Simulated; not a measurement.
# PdO2Ag2, r2SCAN50: a self-consistent calculation at fixed positions

Program: an electronic-structure code (development build), plane waves with its own PAW datasets. The cell is strained, with displaced atoms. It was generated, and needn't be a real material.

## Input

Lengths are in Å, energies in eV and positions fractional. Keys for the starting density, mixing and convergence are left out.

```yaml
crystal:
  lattice:
    - [0.036925, 2.894255, 0.039497]
    - [4.447943, 0.055918, 0.036698]
    - [2.202566, 1.410105, -4.789055]
  atoms:
    - { symbol: Pd, position: [0.063102, 0.031836, 0.006202] }
    - { symbol: O, position: [0.303333, 0.854359, 0.313612] }
    - { symbol: O, position: [0.540577, 0.127962, 0.731178] }
    - { symbol: Ag, position: [0.34359, 0.410232, 0.287166] }
    - { symbol: Ag, position: [0.633157, 0.595877, 0.732304] }
kpoints:
  mp_grid: { grid: [4, 3, 2], shift: [0, 0, 0] }
magnetization:
  spin_polarized: false
scf:
  occupations: { method: fermi_dirac }
hamiltonian:
  pseudopotentials: { kind: paw }
  xc: r2scan50
basis:
  ecutwfc: 500
```

## Result

The hybrid ran on the mesh above. Its free energy and density were then corrected to a 6×5×4 mesh, by adding the change that an r2SCAN run showed between the two meshes.

- Free energy: -23318.4579 eV per cell, -4663.6916 eV per atom (its zero depends on the PAW datasets)
- Valence electrons: 68
- k-points at the start of the run: 14
- Spin: not polarised

Electrons near each atom are the smooth valence density's integral over a sphere (radii in Å: Pd 1.40, O 0.95, Ag 1.40). The spheres may overlap, only waves up to 11 Å⁻¹ are summed, and the values aren't ionic charges.

| Atom | Electrons |
|---|---|
| Pd 1 | 18.40 |
| O 2 | 5.79 |
| O 3 | 5.93 |
| Ag 4 | 18.21 |
| Ag 5 | 18.19 |

Long-wave Fourier components of the smooth valence density, as its integral over the cell times exp(-iG·r), in electrons:

| h k l | d, Å | Re | Im |
|---|---|---|---|
| 0 0 1 | 4.825 | 6.70 | 0.12 |
| 0 1 0 | 4.063 | -4.77 | -1.89 |
| 0 1 1 | 4.014 | 7.23 | -2.83 |
| 1 0 0 | 2.792 | -10.2 | -8.27 |
| 1 0 1 | 2.751 | -9.92 | -6.12 |
| 0 1 -1 | 2.626 | 18.5 | -2.45 |
| 0 1 2 | 2.587 | 24.1 | -4.21 |
| 1 1 1 | 2.453 | 21.7 | -8.79 |
| 0 0 2 | 2.413 | -16.4 | 3.50 |
| 1 -1 0 | 2.398 | 22.3 | -3.15 |
| 0 2 1 | 2.223 | 30.7 | -5.36 |
| 1 1 0 | 2.215 | 8.77 | -4.60 |
| 1 0 -1 | 2.180 | 29.1 | 2.67 |
| 1 1 2 | 2.159 | 1.85 | -3.82 |

This state isn't known to be the ground state.
